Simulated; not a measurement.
# Zn2As2Ca, PBE: a self-consistent calculation at fixed positions

Program: an electronic-structure code (development build), plane waves with its own PAW datasets. The cell is a known structure type with other elements put in, then strained and with its atoms displaced. It was generated, and needn't be a real material.

## Input

Lengths are in Å, energies in eV and positions fractional. Keys for the starting density, mixing and convergence are left out.

```yaml
crystal:
  lattice:
    - [2.077609, 3.593322, 0.001548]
    - [-2.076303, 3.592569, 0.001522]
    - [4.4e-05, 0.003001, 7.027059]
  atoms:
    - { symbol: Zn, position: [0.358419, 0.33291, 0.647188] }
    - { symbol: Zn, position: [0.671855, 0.634769, 0.367303] }
    - { symbol: As, position: [0.352145, 0.336016, 0.253792] }
    - { symbol: As, position: [0.668995, 0.644859, 0.736443] }
    - { symbol: Ca, position: [0.003295, 0.978662, 0.997182] }
kpoints:
  mp_grid: { grid: [5, 5, 3], shift: [0.0, 0.0, 0.0] }
magnetization:
  spin_polarized: false
scf:
  occupations: { method: fermi_dirac, width: 0.0304 }
  lower_state_search: "off"
hamiltonian:
  pseudopotentials: { kind: paw }
  xc: pbe
basis:
  ecutwfc: 420
```

## Result

- Free energy: -18170.2133 eV per cell, -3634.0427 eV per atom (its zero depends on the PAW datasets)
- Energy extrapolated to zero smearing: -18170.2133 eV per cell
- Valence electrons: 64
- k-points at the start of the run: 38
- Spin: not polarised

Electrons near each atom are the smooth valence density's integral over a sphere (radii in Å: Zn 1.40, As 1.40, Ca 1.40). The spheres may overlap, only waves up to 11 Å⁻¹ are summed, and the values aren't ionic charges.

| Atom | Electrons |
|---|---|
| Zn 1 | 11.35 |
| Zn 2 | 11.33 |
| As 3 | 14.27 |
| As 4 | 14.33 |
| Ca 5 | 8.45 |

Long-wave Fourier components of the smooth valence density, as its integral over the cell times exp(-iG·r), in electrons:

| h k l | d, Å | Re | Im |
|---|---|---|---|
| 0 0 1 | 7.027 | -6.93 | 0.71 |
| 1 0 0 | 3.597 | -16.0 | 1.65 |
| 0 1 0 | 3.596 | -17.0 | -0.99 |
| 1 1 0 | 3.593 | -8.82 | 0.75 |
| 0 0 2 | 3.514 | -19.2 | -0.81 |
| 1 0 1 | 3.202 | 5.99 | -1.84 |
| 0 1 1 | 3.201 | 6.50 | 0.34 |
| 1 0 -1 | 3.201 | 19.0 | -1.75 |
| 0 1 -1 | 3.200 | 19.4 | 0.56 |
| 1 1 1 | 3.200 | 17.1 | 1.60 |
| 1 1 -1 | 3.198 | 3.28 | 2.14 |
| 1 0 2 | 2.514 | 5.32 | 2.02 |
| 0 1 2 | 2.514 | 5.71 | 2.09 |
| 1 1 2 | 2.513 | 24.6 | -0.27 |

This state isn't known to be the ground state.
